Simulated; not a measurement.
# Ba2Ti2O6, PBE +U: a self-consistent calculation at fixed positions

Program: an electronic-structure code (development build), plane waves with its own PAW datasets. The cell matches entry 9014645 of the Crystallography Open Database, at 1.003 times its volume per atom.

## Input

Lengths are in Å, energies in eV and positions fractional. Keys for the starting density, mixing and convergence are left out.

```yaml
crystal:
  lattice:
    - [-3.98948705, -2.839738, 2.84799626]
    - [0.0, 0.0, 5.69599251]
    - [-3.98948705, 2.839738, 2.84799626]
  atoms:
    - { symbol: Ba, position: [0.0, 0.0, 0.0] }
    - { symbol: Ba, position: [0.5, 0.5, 0.5] }
    - { symbol: Ti, position: [0.25, 0.2624, 0.25] }
    - { symbol: Ti, position: [0.75, 0.7624, 0.75] }
    - { symbol: O, position: [0.0, 0.4874, 0.0] }
    - { symbol: O, position: [0.5, 0.9874, 0.5] }
    - { symbol: O, position: [0.4933, 0.49854, 0.0067] }
    - { symbol: O, position: [0.9933, 0.99854, 0.5067] }
    - { symbol: O, position: [0.0067, 0.49854, 0.4933] }
    - { symbol: O, position: [0.5067, 0.99854, 0.9933] }
kpoints:
  mp_grid: { grid: [4, 4, 4], shift: [0.0, 0.0, 0.0] }
magnetization:
  spin_polarized: true
scf:
  occupations: { method: gaussian, width: 0.1208 }
hamiltonian:
  pseudopotentials: { kind: paw }
  xc: pbe
  hubbard:
    projectors: all-electron-ortho-atomic
    sites: [{ species: Ti, l: d, u_eff: 4.06 }]
basis:
  ecutwfc: 420
```

## Result

- Free energy: -20312.0755 eV per cell, -2031.2075 eV per atom (its zero depends on the PAW datasets)
- Energy extrapolated to zero smearing: -20312.0755 eV per cell
- Valence electrons: 80
- k-points at the start of the run: 18
- Spin: collinear, with every site's spin moment under 0.01 μB

Electrons near each atom are the smooth valence density's integral over a sphere (radii in Å: Ba 1.40, Ti 1.40, O 0.95). The spheres may overlap, only waves up to 11 Å⁻¹ are summed, and the values aren't ionic charges.

| Atom | Electrons |
|---|---|
| Ba 1 | 7.46 |
| Ba 2 | 7.46 |
| Ti 3 | 11.61 |
| Ti 4 | 11.61 |
| O 5 | 5.73 |
| O 6 | 5.73 |
| O 7 | 5.73 |
| O 8 | 5.73 |
| O 9 | 5.73 |
| O 10 | 5.73 |

Long-wave Fourier components of the smooth valence density, as its integral over the cell times exp(-iG·r), in electrons:

| h k l | d, Å | Re | Im |
|---|---|---|---|
| 0 1 1 | 4.022 | -16.8 | 1.42 |
| 1 1 0 | 4.022 | -16.8 | 1.42 |
| 1 0 1 | 3.990 | -16.9 | 0.00 |
| 1 2 1 | 2.848 | 10.8 | -1.12 |
| 1 0 -1 | 2.840 | 11.0 | 0.00 |
| 0 1 -1 | 2.832 | 10.9 | -2.52 |
| 1 -1 0 | 2.832 | 10.9 | 2.52 |
| 1 1 2 | 2.832 | 10.9 | -2.52 |
| 2 1 1 | 2.832 | 10.9 | -2.52 |
| 0 2 0 | 2.318 | 14.4 | 3.23 |
| 2 2 2 | 2.318 | 14.4 | 3.23 |
| 0 0 2 | 2.313 | 14.2 | 0.00 |
| 2 0 0 | 2.313 | 14.2 | 0.00 |
| 0 2 2 | 2.011 | 29.6 | -0.26 |

This state isn't known to be the ground state.
